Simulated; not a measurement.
# V2O8Cs4Na2, a composed functional: a self-consistent calculation at fixed positions

Program: an electronic-structure code (development build), plane waves with its own PAW datasets. The cell matches entry 1540262 of the Crystallography Open Database, at 1.017 times its volume per atom.

## Input

Lengths are in Å, energies in eV and positions fractional. Keys for the starting density, mixing and convergence are left out.

```yaml
crystal:
  lattice:
    - [8.447138, 0.0, 0.0]
    - [0.0, 6.282804, 0.0]
    - [-0.286955, 0.0, 6.176578]
  atoms:
    - { symbol: V, position: [0.2422, 0.25, 0.2907] }
    - { symbol: V, position: [0.7578, 0.75, 0.7093] }
    - { symbol: O, position: [0.4471, 0.25, 0.3004] }
    - { symbol: O, position: [0.5529, 0.75, 0.6996] }
    - { symbol: Cs, position: [0.5038, 0.25, 0.7994] }
    - { symbol: Cs, position: [0.4962, 0.75, 0.2006] }
    - { symbol: O, position: [0.1756, 0.25, 0.5503] }
    - { symbol: O, position: [0.8244, 0.75, 0.4497] }
    - { symbol: Na, position: [0.0236, 0.25, 0.8673] }
    - { symbol: Na, position: [0.9764, 0.75, 0.1327] }
    - { symbol: O, position: [0.83, 0.529, 0.8486] }
    - { symbol: O, position: [0.17, 0.029, 0.1514] }
    - { symbol: O, position: [0.17, 0.471, 0.1514] }
    - { symbol: O, position: [0.83, 0.971, 0.8486] }
    - { symbol: Cs, position: [0.8149, 0.25, 0.3435] }
    - { symbol: Cs, position: [0.1851, 0.75, 0.6565] }
kpoints:
  mp_grid: { grid: [2, 3, 3], shift: [0.5, 0.5, 0.5] }
magnetization:
  spin_polarized: false
scf:
  occupations: { method: fermi_dirac, width: 0.0152 }
  lower_state_search: "off"
hamiltonian:
  pseudopotentials: { kind: paw }
  xc: { exchange: { rpbe: 0.86, b88: 0.14 }, correlation: pbe }
basis:
  ecutwfc: 420
```

## Result

- Free energy: -36109.2779 eV per cell, -2256.8299 eV per atom (its zero depends on the PAW datasets)
- Energy extrapolated to zero smearing: -36109.2779 eV per cell
- Valence electrons: 128
- k-points at the start of the run: 6
- Spin: not polarised

Electrons near each atom are the smooth valence density's integral over a sphere (radii in Å: V 1.40, O 0.95, Cs 1.40, Na 1.40). The spheres may overlap, only waves up to 11 Å⁻¹ are summed, and the values aren't ionic charges.

| Atom | Electrons |
|---|---|
| V 1 | 14.68 |
| V 2 | 14.68 |
| O 3 | 5.68 |
| O 4 | 5.68 |
| Cs 5 | 6.72 |
| Cs 6 | 6.72 |
| O 7 | 5.69 |
| O 8 | 5.69 |
| Na 9 | 8.32 |
| Na 10 | 8.32 |
| O 11 | 5.69 |
| O 12 | 5.69 |
| O 13 | 5.69 |
| O 14 | 5.69 |
| Cs 15 | 6.71 |
| Cs 16 | 6.71 |

Long-wave Fourier components of the smooth valence density, as its integral over the cell times exp(-iG·r), in electrons:

| h k l | d, Å | Re | Im |
|---|---|---|---|
| 1 0 0 | 8.438 | 14.3 | 0.00 |
| 0 0 1 | 6.177 | 0.73 | 0.00 |
| 1 0 -1 | 5.098 | 35.3 | 0.00 |
| 1 1 0 | 5.039 | -29.8 | 0.00 |
| 1 -1 0 | 5.039 | 29.8 | 0.00 |
| 1 0 1 | 4.877 | -17.6 | 0.00 |
| 0 1 1 | 4.405 | -17.1 | 0.00 |
| 0 1 -1 | 4.405 | 17.1 | 0.00 |
| 2 0 0 | 4.219 | -11.6 | 0.00 |
| 1 1 -1 | 3.959 | -0.54 | 0.00 |
| 1 -1 -1 | 3.959 | 0.54 | 0.00 |
| 1 1 1 | 3.853 | 14.4 | 0.00 |
| 1 -1 1 | 3.853 | -14.4 | 0.00 |
| 2 0 -1 | 3.562 | 15.0 | 0.00 |

This state isn't known to be the ground state.
